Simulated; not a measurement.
# K2Yb2Si2S8, PBE: a self-consistent calculation at fixed positions

Program: an electronic-structure code (development build), plane waves with its own PAW datasets. The cell is strained, with displaced atoms. It was generated, and needn't be a real material.

## Input

Lengths are in Å, energies in eV and positions fractional. Keys for the starting density, mixing and convergence are left out.

```yaml
crystal:
  lattice:
    - [6.135887, 0.015182, 0.086573]
    - [0.015762, 6.204742, 0.135039]
    - [-2.473538, 0.161397, 8.044235]
  atoms:
    - { symbol: K, position: [0.299021, 0.218338, 0.07097] }
    - { symbol: K, position: [0.750107, 0.69241, 0.933124] }
    - { symbol: Yb, position: [0.277975, 0.166216, 0.559491] }
    - { symbol: Yb, position: [0.75572, 0.639639, 0.446848] }
    - { symbol: Si, position: [0.206828, 0.700905, 0.321071] }
    - { symbol: Si, position: [0.76169, 0.215085, 0.659047] }
    - { symbol: S, position: [0.037077, 0.460333, 0.303231] }
    - { symbol: S, position: [0.009955, 0.957868, 0.69978] }
    - { symbol: S, position: [0.962817, 0.925305, 0.304145] }
    - { symbol: S, position: [0.034841, 0.450373, 0.69993] }
    - { symbol: S, position: [0.567502, 0.182452, 0.803281] }
    - { symbol: S, position: [0.401238, 0.684939, 0.188141] }
    - { symbol: S, position: [0.449623, 0.754287, 0.570818] }
    - { symbol: S, position: [0.531417, 0.246455, 0.40039] }
kpoints:
  mp_grid: { grid: [3, 3, 3], shift: [0.5, 0.5, 0.0] }
magnetization:
  spin_polarized: false
scf:
  occupations: { method: fermi_dirac }
  lower_state_search: "off"
hamiltonian:
  pseudopotentials: { kind: paw }
  xc: pbe
basis:
  ecutwfc: 420
```

## Result

- Free energy: -39165.7670 eV per cell, -2797.5548 eV per atom (its zero depends on the PAW datasets)
- Energy extrapolated to zero smearing: -39165.5457 eV per cell
- Valence electrons: 122
- k-points at the start of the run: 14
- Spin: not polarised

Electrons near each atom are the smooth valence density's integral over a sphere (radii in Å: K 1.40, Yb 1.40, Si 1.40, S 1.32). The spheres may overlap, only waves up to 11 Å⁻¹ are summed, and the values aren't ionic charges.

| Atom | Electrons |
|---|---|
| K 1 | 7.86 |
| K 2 | 7.83 |
| Yb 3 | 22.41 |
| Yb 4 | 22.24 |
| Si 5 | 5.33 |
| Si 6 | 4.31 |
| S 7 | 5.82 |
| S 8 | 5.45 |
| S 9 | 5.59 |
| S 10 | 5.46 |
| S 11 | 5.76 |
| S 12 | 5.74 |
| S 13 | 5.50 |
| S 14 | 5.56 |

Long-wave Fourier components of the smooth valence density, as its integral over the cell times exp(-iG·r), in electrons:

| h k l | d, Å | Re | Im |
|---|---|---|---|
| 0 0 1 | 8.073 | -43.0 | -0.26 |
| 0 1 0 | 6.201 | -4.32 | -1.51 |
| 1 0 0 | 5.890 | -2.92 | -2.09 |
| 1 0 -1 | 5.559 | -2.52 | 0.75 |
| 0 1 1 | 5.021 | 16.0 | 12.6 |
| 0 1 -1 | 4.820 | -12.5 | -10.0 |
| 1 1 0 | 4.307 | -38.0 | -13.5 |
| 1 -1 0 | 4.234 | 31.3 | -27.2 |
| 1 0 1 | 4.226 | 2.50 | -0.59 |
| 1 -1 -1 | 4.166 | -16.4 | 19.5 |
| 1 1 -1 | 4.112 | 17.4 | 18.4 |
| 0 0 2 | 4.036 | 20.2 | -0.96 |
| 1 0 -2 | 3.875 | 21.3 | -1.32 |
| 1 1 1 | 3.550 | 18.3 | 11.1 |

This state isn't known to be the ground state.
